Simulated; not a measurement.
# Nd2TlSe6, PBE: a self-consistent calculation at fixed positions

Program: an electronic-structure code (development build), plane waves with its own PAW datasets. The cell is a known structure type with other elements put in, then strained and with its atoms displaced. It was generated, and needn't be a real material.

## Input

Lengths are in Å, energies in eV and positions fractional. Keys for the starting density, mixing and convergence are left out.

```yaml
crystal:
  lattice:
    - [0.019527, 5.591461, -0.017982]
    - [4.164365, 0.014203, -0.011788]
    - [2.123536, 2.837884, -11.090199]
  atoms:
    - { symbol: Nd, position: [0.340283, 0.834938, 0.34868] }
    - { symbol: Nd, position: [0.676996, 0.204888, 0.644831] }
    - { symbol: Tl, position: [0.976346, 0.017458, 0.988327] }
    - { symbol: Se, position: [0.213781, 0.207915, 0.550809] }
    - { symbol: Se, position: [0.771658, 0.771171, 0.454603] }
    - { symbol: Se, position: [0.649947, 0.395472, 0.199946] }
    - { symbol: Se, position: [0.155695, 0.394054, 0.205374] }
    - { symbol: Se, position: [0.361657, 0.640268, 0.787826] }
    - { symbol: Se, position: [0.841194, 0.599092, 0.792453] }
kpoints:
  mp_grid: { grid: [4, 5, 2], shift: [0.5, 0.5, 0.0] }
magnetization:
  spin_polarized: false
scf:
  occupations: { method: fermi_dirac }
  lower_state_search: "off"
hamiltonian:
  pseudopotentials: { kind: paw }
  xc: pbe
basis:
  ecutwfc: 420
```

## Result

- Free energy: -58927.3494 eV per cell, -6547.4833 eV per atom (its zero depends on the PAW datasets)
- Energy extrapolated to zero smearing: -58926.8001 eV per cell
- Valence electrons: 137
- k-points at the start of the run: 20
- Spin: not polarised

Electrons near each atom are the smooth valence density's integral over a sphere (radii in Å: Nd 1.40, Tl 1.40, Se 1.40). The spheres may overlap, only waves up to 11 Å⁻¹ are summed, and the values aren't ionic charges.

| Atom | Electrons |
|---|---|
| Nd 1 | 11.48 |
| Nd 2 | 11.51 |
| Tl 3 | 11.12 |
| Se 4 | 14.97 |
| Se 5 | 15.00 |
| Se 6 | 14.91 |
| Se 7 | 14.87 |
| Se 8 | 14.89 |
| Se 9 | 14.90 |

Long-wave Fourier components of the smooth valence density, as its integral over the cell times exp(-iG·r), in electrons:

| h k l | d, Å | Re | Im |
|---|---|---|---|
| 0 0 1 | 11.075 | -16.2 | 1.46 |
| 0 0 2 | 5.537 | -20.5 | -1.71 |
| 1 0 1 | 5.429 | 3.00 | 2.36 |
| 1 0 0 | 5.413 | 3.05 | 3.11 |
| 1 0 2 | 4.471 | 17.5 | 2.82 |
| 1 0 -1 | 4.444 | 16.5 | 0.43 |
| 0 1 1 | 4.097 | -21.9 | -0.07 |
| 0 1 0 | 4.088 | -17.7 | 0.07 |
| 0 0 3 | 3.692 | -27.3 | 1.11 |
| 0 1 2 | 3.636 | -2.31 | 1.48 |
| 0 1 -1 | 3.618 | 1.12 | -1.75 |
| 1 0 3 | 3.483 | 13.7 | 2.69 |
| 1 0 -2 | 3.462 | 15.9 | 2.06 |
| 1 1 1 | 3.351 | 21.2 | 5.12 |

This state isn't known to be the ground state.
